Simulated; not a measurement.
# Ga2O6Cd2, r2SCAN: a self-consistent calculation at fixed positions

Program: an electronic-structure code (development build), plane waves with its own PAW datasets. The cell is a known structure type with other elements put in, at an estimated volume. It was generated, and needn't be a real material.

## Input

Lengths are in Å, energies in eV and positions fractional. Keys for the starting density, mixing and convergence are left out.

```yaml
crystal:
  lattice:
    - [2.676749, 1.545424, 4.3246]
    - [-2.676749, 1.545424, 4.3246]
    - [0.0, -3.090839, 4.3246]
  atoms:
    - { symbol: Ga, position: [0.0, 0.0, 0.0] }
    - { symbol: Ga, position: [0.5, 0.5, 0.5] }
    - { symbol: O, position: [0.8048, 0.6952, 0.25] }
    - { symbol: O, position: [0.25, 0.8048, 0.6952] }
    - { symbol: O, position: [0.6952, 0.25, 0.8048] }
    - { symbol: O, position: [0.1952, 0.3048, 0.75] }
    - { symbol: O, position: [0.75, 0.1952, 0.3048] }
    - { symbol: O, position: [0.3048, 0.75, 0.1952] }
    - { symbol: Cd, position: [0.25, 0.25, 0.25] }
    - { symbol: Cd, position: [0.75, 0.75, 0.75] }
kpoints:
  mp_grid: { grid: [4, 4, 4], shift: [0.0, 0.0, 0.0] }
magnetization:
  spin_polarized: false
scf:
  occupations: { method: fermi_dirac, width: 0.0381 }
  lower_state_search: "off"
hamiltonian:
  pseudopotentials: { kind: paw }
  xc: r2scan
basis:
  ecutwfc: 500
```

## Result

- Free energy: -27524.7288 eV per cell, -2752.4729 eV per atom (its zero depends on the PAW datasets)
- Energy extrapolated to zero smearing: -27524.7048 eV per cell
- Valence electrons: 102
- k-points at the start of the run: 13
- Spin: not polarised

Electrons near each atom are the smooth valence density's integral over a sphere (radii in Å: Ga 1.40, O 0.95, Cd 1.40). The spheres may overlap, only waves up to 11 Å⁻¹ are summed, and the values aren't ionic charges.

| Atom | Electrons |
|---|---|
| Ga 1 | 13.57 |
| Ga 2 | 13.57 |
| O 3 | 5.69 |
| O 4 | 5.69 |
| O 5 | 5.69 |
| O 6 | 5.69 |
| O 7 | 5.69 |
| O 8 | 5.69 |
| Cd 9 | 18.45 |
| Cd 10 | 18.45 |

Long-wave Fourier components of the smooth valence density, as its integral over the cell times exp(-iG·r), in electrons:

| h k l | d, Å | Re | Im |
|---|---|---|---|
| 0 1 1 | 3.772 | -1.58 | 0.00 |
| 1 0 1 | 3.772 | -1.58 | 0.00 |
| 1 1 0 | 3.772 | -1.58 | 0.00 |
| 0 1 -1 | 2.677 | 32.5 | 0.00 |
| 1 0 -1 | 2.677 | 32.5 | 0.00 |
| 1 -1 0 | 2.677 | 32.5 | 0.00 |
| 1 1 2 | 2.658 | 34.2 | 0.00 |
| 1 2 1 | 2.658 | 34.2 | 0.00 |
| 2 1 1 | 2.658 | 34.2 | 0.00 |
| 0 1 2 | 2.276 | 9.34 | 0.00 |
| 1 0 2 | 2.276 | -9.34 | 0.00 |
| 0 2 1 | 2.276 | -9.34 | 0.00 |
| 1 2 0 | 2.276 | 9.34 | 0.00 |
| 2 0 1 | 2.276 | 9.34 | 0.00 |

This state isn't known to be the ground state.
